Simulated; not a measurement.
# N2Th2, a composed functional with spin-orbit coupling: a self-consistent calculation at fixed positions

Program: an electronic-structure code (development build), plane waves with its own PAW datasets. The cell is a crystal's, with a point defect. It was generated, and needn't be a real material.

## Input

Lengths are in Å, energies in eV and positions fractional. Keys for the starting density, mixing and convergence are left out.

```yaml
crystal:
  lattice:
    - [-0.072147, 4.099217, 0.010439]
    - [4.13361, -0.072147, 0.092676]
    - [1.875432, 1.996042, -6.581464]
  atoms:
    - { symbol: "N", position: [0.270524, 0.770243, 0.494837] }
    - { symbol: "N", position: [0.723833, 0.240831, 0.514054] }
    - { symbol: Th, position: [0.342694, 0.345077, 0.308659] }
    - { symbol: Th, position: [0.683564, 0.662088, 0.679479] }
kpoints:
  mp_grid: { grid: [3, 3, 2], shift: [0, 0, 0] }
magnetization:
  noncollinear: true
  spin_orbit: true
scf:
  occupations: { method: fermi_dirac }
hamiltonian:
  pseudopotentials: { kind: paw_fr }
  xc: { exchange: pbesol, correlation: pbesol, exx: { coeff: 0.227 } }
basis:
  ecutwfc: 420
```

## Result

The hybrid ran on the mesh above. Its free energy and density were then corrected to a 5×5×3 mesh, by adding the change that a PBEsol run showed between the two meshes.

- Free energy: -27032.7122 eV per cell, -6758.1781 eV per atom (its zero depends on the PAW datasets)
- Valence electrons: 34
- k-points at the start of the run: 10
- Spin: spinor wavefunctions, with every site's spin moment under 0.01 μB

Electrons near each atom are the smooth valence density's integral over a sphere (radii in Å: N 1.02, Th 1.40). The spheres may overlap, only waves up to 11 Å⁻¹ are summed, and the values aren't ionic charges.

| Atom | Electrons |
|---|---|
| N 1 | 4.94 |
| N 2 | 4.94 |
| Th 3 | 8.47 |
| Th 4 | 8.56 |

Long-wave Fourier components of the smooth valence density, as its integral over the cell times exp(-iG·r), in electrons:

| h k l | d, Å | Re | Im |
|---|---|---|---|
| 0 0 1 | 6.628 | -16.7 | 0.02 |
| 0 1 0 | 3.994 | -5.61 | 0.14 |
| 1 0 0 | 3.922 | -6.65 | 0.47 |
| 1 0 1 | 3.908 | -6.29 | 0.29 |
| 0 1 1 | 3.891 | -6.54 | -0.10 |
| 0 0 2 | 3.314 | 1.69 | -0.91 |
| 0 1 -1 | 3.088 | 6.96 | -0.45 |
| 1 0 -1 | 3.014 | 9.22 | -0.83 |
| 1 0 2 | 2.995 | 7.39 | -0.08 |
| 1 -1 0 | 2.961 | 0.41 | -0.83 |
| 0 1 2 | 2.950 | 7.14 | 0.39 |
| 1 1 1 | 2.858 | 0.22 | -0.17 |
| 1 -1 1 | 2.732 | 4.47 | 0.23 |
| 1 -1 -1 | 2.675 | 3.52 | 0.78 |

This state isn't known to be the ground state.
